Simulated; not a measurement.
# Ho4S4, r2SCAN: a self-consistent calculation at fixed positions

Program: an electronic-structure code (development build), plane waves with its own PAW datasets. The cell is disordered. It was generated, and needn't be a real material.

## Input

Lengths are in Å, energies in eV and positions fractional. Keys for the starting density, mixing and convergence are left out.

```yaml
crystal:
  lattice:
    - [6.040646, 0.832795, -0.501868]
    - [-0.664062, 4.874745, 0.214245]
    - [-0.610303, -0.727854, 5.682623]
  atoms:
    - { symbol: Ho, position: [0.685, 0.817089, 0.378743] }
    - { symbol: Ho, position: [0.759641, 0.340012, 0.74425] }
    - { symbol: Ho, position: [0.103668, 0.101245, 0.216737] }
    - { symbol: Ho, position: [0.256895, 0.580657, 0.940248] }
    - { symbol: S, position: [0.706888, 0.312027, 0.214604] }
    - { symbol: S, position: [0.148226, 0.634225, 0.445346] }
    - { symbol: S, position: [0.211289, 0.108015, 0.683193] }
    - { symbol: S, position: [0.455953, 0.064024, 0.999553] }
kpoints:
  mp_grid: { grid: [3, 4, 3], shift: [0.5, 0.5, 0.0] }
magnetization:
  spin_polarized: false
scf:
  occupations: { method: fermi_dirac, width: 0.0214 }
hamiltonian:
  pseudopotentials: { kind: paw }
  xc: r2scan
basis:
  ecutwfc: 500
```

## Result

- Free energy: -48940.2996 eV per cell, -6117.5375 eV per atom (its zero depends on the PAW datasets)
- Energy extrapolated to zero smearing: -48940.2411 eV per cell
- Valence electrons: 108
- k-points at the start of the run: 18
- Spin: not polarised

Electrons near each atom are the smooth valence density's integral over a sphere (radii in Å: Ho 1.40, S 1.32). The spheres may overlap, only waves up to 11 Å⁻¹ are summed, and the values aren't ionic charges.

| Atom | Electrons |
|---|---|
| Ho 1 | 19.12 |
| Ho 2 | 19.00 |
| Ho 3 | 19.18 |
| Ho 4 | 19.13 |
| S 5 | 5.74 |
| S 6 | 5.41 |
| S 7 | 5.61 |
| S 8 | 5.89 |

Long-wave Fourier components of the smooth valence density, as the integral over the cell of the density times exp(-iG·r), in electrons:

| h k l | d, Å | Re | Im |
|---|---|---|---|
| 1 0 0 | 5.991 | 5.94 | 0.33 |
| 0 0 1 | 5.628 | 6.19 | -7.39 |
| 0 1 0 | 4.912 | -0.54 | -5.95 |
| 1 0 -1 | 4.594 | 3.16 | -18.4 |
| 0 1 -1 | 3.836 | -21.2 | 16.9 |
| 1 -1 0 | 3.829 | -0.88 | 11.4 |
| 1 1 0 | 3.769 | 8.60 | -10.2 |
| 1 0 1 | 3.740 | -3.29 | -29.3 |
| 0 1 1 | 3.579 | 0.43 | -32.6 |
| 1 1 -1 | 3.433 | 22.1 | -8.83 |
| 1 -1 -1 | 3.283 | -19.8 | 32.8 |
| 1 -1 1 | 3.060 | -1.18 | -26.4 |
| 2 0 0 | 2.995 | -36.0 | -23.9 |
| 2 0 -1 | 2.900 | 21.0 | 24.1 |

This state isn't known to be the ground state. Spin polarisation was switched off, and a magnetic state may lie much lower.
